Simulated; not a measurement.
# Cs2Ba2F8, r2SCAN: a self-consistent calculation at fixed positions

Program: an electronic-structure code (development build), plane waves with its own PAW datasets. The cell is a known structure type with other elements put in, at an estimated volume. It was generated, and needn't be a real material.

## Input

Lengths are in Å, energies in eV and positions fractional. Keys for the starting density, mixing and convergence are left out.

```yaml
crystal:
  lattice:
    - [0.0, 5.497911, 0.0]
    - [4.36124, -2.748956, 5.418398]
    - [4.652577, 2.748956, -5.418398]
  atoms:
    - { symbol: Cs, position: [0.3613, 0.49668, 0.77408] }
    - { symbol: Cs, position: [0.6387, 0.50332, 0.22592] }
    - { symbol: Ba, position: [0.09924, 0.89353, 0.69505] }
    - { symbol: Ba, position: [0.90076, 0.10647, 0.30495] }
    - { symbol: F, position: [0.39118, 0.23639, 0.95471] }
    - { symbol: F, position: [0.1095, 0.76361, 0.04529] }
    - { symbol: F, position: [0.60882, 0.76361, 0.04529] }
    - { symbol: F, position: [0.8905, 0.23639, 0.95471] }
    - { symbol: F, position: [0.89949, 0.44992, 0.65094] }
    - { symbol: F, position: [0.10051, 0.55008, 0.34906] }
    - { symbol: F, position: [0.38523, 0.21581, 0.44535] }
    - { symbol: F, position: [0.61477, 0.78419, 0.55465] }
kpoints:
  mp_grid: { grid: [4, 3, 3], shift: [0.5, 0.0, 0.0] }
magnetization:
  spin_polarized: false
scf:
  occupations: { method: cold, width: 0.1562 }
  lower_state_search: "off"
hamiltonian:
  pseudopotentials: { kind: paw }
  xc: r2scan
basis:
  ecutwfc: 500
```

## Result

- Free energy: -29787.5236 eV per cell, -2482.2936 eV per atom (its zero depends on the PAW datasets)
- Energy extrapolated to zero smearing: -29787.5345 eV per cell
- Valence electrons: 94
- k-points at the start of the run: 18
- Spin: not polarised

Electrons near each atom are the smooth valence density's integral over a sphere (radii in Å: Cs 1.40, Ba 1.40, F 0.96). The spheres may overlap, only waves up to 11 Å⁻¹ are summed, and the values aren't ionic charges.

| Atom | Electrons |
|---|---|
| Cs 1 | 6.74 |
| Cs 2 | 6.74 |
| Ba 3 | 7.22 |
| Ba 4 | 7.22 |
| F 5 | 6.58 |
| F 6 | 6.58 |
| F 7 | 6.58 |
| F 8 | 6.58 |
| F 9 | 6.56 |
| F 10 | 6.56 |
| F 11 | 6.69 |
| F 12 | 6.69 |

Long-wave Fourier components of the smooth valence density, as its integral over the cell times exp(-iG·r), in electrons:

| h k l | d, Å | Re | Im |
|---|---|---|---|
| 0 0 1 | 7.022 | 2.40 | 0.00 |
| 0 1 0 | 6.839 | -10.0 | 0.00 |
| 0 1 -1 | 5.418 | 2.62 | 0.00 |
| 1 0 0 | 4.903 | 3.07 | 0.00 |
| 1 -1 1 | 4.903 | 3.07 | 0.00 |
| 1 0 1 | 4.693 | 4.60 | 0.00 |
| 1 -1 0 | 4.693 | 4.60 | 0.00 |
| 0 1 1 | 4.505 | 1.75 | 0.00 |
| 1 0 -1 | 3.572 | -2.98 | 0.00 |
| 1 -1 2 | 3.572 | -2.98 | 0.00 |
| 1 1 0 | 3.523 | -2.84 | 0.00 |
| 1 -2 1 | 3.523 | -2.84 | 0.00 |
| 0 0 2 | 3.511 | 11.2 | 0.00 |
| 0 2 0 | 3.419 | -14.9 | 0.00 |

This state isn't known to be the ground state.
